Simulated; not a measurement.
# PtZn, PBE with spin-orbit coupling: a self-consistent calculation at fixed positions

Program: an electronic-structure code (development build), plane waves with its own PAW datasets. The cell is a known structure type with other elements put in, at an estimated volume. It was generated, and needn't be a real material.

## Input

Lengths are in Å, energies in eV and positions fractional. Keys for the starting density, mixing and convergence are left out.

```yaml
crystal:
  lattice:
    - [3.097982, 0.0, 0.0]
    - [0.0, 3.097982, 0.0]
    - [0.0, 0.0, 3.097982]
  atoms:
    - { symbol: Pt, position: [0.0, 0.0, 0.0] }
    - { symbol: Zn, position: [0.5, 0.5, 0.5] }
kpoints:
  mp_grid: { grid: [6, 6, 6], shift: [0.0, 0.0, 0.0] }
magnetization:
  noncollinear: true
  spin_orbit: true
scf:
  occupations: { method: fermi_dirac }
hamiltonian:
  pseudopotentials: { kind: paw_fr }
  xc: pbe
basis:
  ecutwfc: 420
```

## Result

- Free energy: -15877.6772 eV per cell, -7938.8386 eV per atom (its zero depends on the PAW datasets)
- Energy extrapolated to zero smearing: -15877.6578 eV per cell
- Valence electrons: 30
- k-points at the start of the run: 20
- Spin: spinor wavefunctions, with every site's spin moment under 0.01 μB

Electrons near each atom are the smooth valence density's integral over a sphere (radii in Å: Pt 1.40, Zn 1.40). The spheres may overlap, only waves up to 11 Å⁻¹ are summed, and the values aren't ionic charges.

| Atom | Electrons |
|---|---|
| Pt 1 | 16.86 |
| Zn 2 | 11.54 |

Long-wave Fourier components of the smooth valence density, as the integral over the cell of the density times exp(-iG·r), in electrons:

| h k l | d, Å | Re | Im |
|---|---|---|---|
| 0 0 1 | 3.098 | 2.59 | 0.00 |
| 0 1 0 | 3.098 | 2.59 | 0.00 |
| 1 0 0 | 3.098 | 2.59 | 0.00 |
| 0 1 1 | 2.191 | 14.2 | 0.00 |
| 0 1 -1 | 2.191 | 14.2 | 0.00 |
| 1 0 1 | 2.191 | 14.2 | 0.00 |
| 1 0 -1 | 2.191 | 14.2 | 0.00 |
| 1 1 0 | 2.191 | 14.2 | 0.00 |
| 1 -1 0 | 2.191 | 14.2 | 0.00 |
| 1 1 1 | 1.789 | -0.66 | 0.00 |
| 1 1 -1 | 1.789 | -0.66 | 0.00 |
| 1 -1 1 | 1.789 | -0.66 | 0.00 |
| 1 -1 -1 | 1.789 | -0.66 | 0.00 |
| 0 0 2 | 1.549 | 8.68 | 0.00 |

This state isn't known to be the ground state.
